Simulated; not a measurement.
# Pt4Sm2, PBE: a self-consistent calculation at fixed positions

Program: an electronic-structure code (development build), plane waves with its own PAW datasets. The cell is a known structure type with other elements put in, then strained and with its atoms displaced. It was generated, and needn't be a real material.

## Input

Lengths are in Å, energies in eV and positions fractional. Keys for the starting density, mixing and convergence are left out.

```yaml
crystal:
  lattice:
    - [-0.028402, 3.9741, 3.91291]
    - [3.801394, 0.062754, 3.821754]
    - [3.929105, 4.010655, -0.064956]
  atoms:
    - { symbol: Pt, position: [0.650649, 0.683055, 0.577317] }
    - { symbol: Pt, position: [0.030124, 0.67559, 0.65217] }
    - { symbol: Pt, position: [0.557795, 0.717799, 0.100869] }
    - { symbol: Pt, position: [0.655361, 0.165848, 0.560688] }
    - { symbol: Sm, position: [0.992271, 0.982906, 0.067452] }
    - { symbol: Sm, position: [0.242684, 0.269499, 0.251137] }
kpoints:
  mp_grid: { grid: [4, 4, 4], shift: [0.5, 0.0, 0.0] }
magnetization:
  spin_polarized: false
scf:
  occupations: { method: gaussian, width: 0.018 }
  lower_state_search: "off"
hamiltonian:
  pseudopotentials: { kind: paw }
  xc: pbe
basis:
  ecutwfc: 420
```

## Result

- Free energy: -66575.0780 eV per cell, -11095.8463 eV per atom (its zero depends on the PAW datasets)
- Energy extrapolated to zero smearing: -66575.0749 eV per cell
- Valence electrons: 104
- k-points at the start of the run: 32
- Spin: not polarised

Electrons near each atom are the smooth valence density's integral over a sphere (radii in Å: Pt 1.40, Sm 1.40). The spheres may overlap, only waves up to 11 Å⁻¹ are summed, and the values aren't ionic charges.

| Atom | Electrons |
|---|---|
| Pt 1 | 17.25 |
| Pt 2 | 17.30 |
| Pt 3 | 17.05 |
| Pt 4 | 17.17 |
| Sm 5 | 13.89 |
| Sm 6 | 13.76 |

Long-wave Fourier components of the smooth valence density, as its integral over the cell times exp(-iG·r), in electrons:

| h k l | d, Å | Re | Im |
|---|---|---|---|
| 0 0 1 | 4.607 | -12.1 | -1.57 |
| 1 0 0 | 4.550 | -3.35 | 14.6 |
| 1 1 1 | 4.504 | -5.23 | -14.6 |
| 0 1 0 | 4.409 | 2.31 | 16.9 |
| 1 0 1 | 3.960 | -8.81 | -7.37 |
| 1 1 0 | 3.897 | -6.73 | 2.64 |
| 0 1 1 | 3.876 | -3.85 | -1.75 |
| 1 1 2 | 2.806 | 13.6 | -5.18 |
| 1 0 -1 | 2.805 | 15.6 | -15.9 |
| 2 1 1 | 2.788 | 17.8 | -3.03 |
| 0 1 -1 | 2.768 | 17.2 | 8.44 |
| 1 -1 0 | 2.735 | 14.5 | 2.71 |
| 1 2 1 | 2.695 | 15.3 | -1.92 |
| 1 0 2 | 2.401 | 4.94 | 19.3 |

This state isn't known to be the ground state.
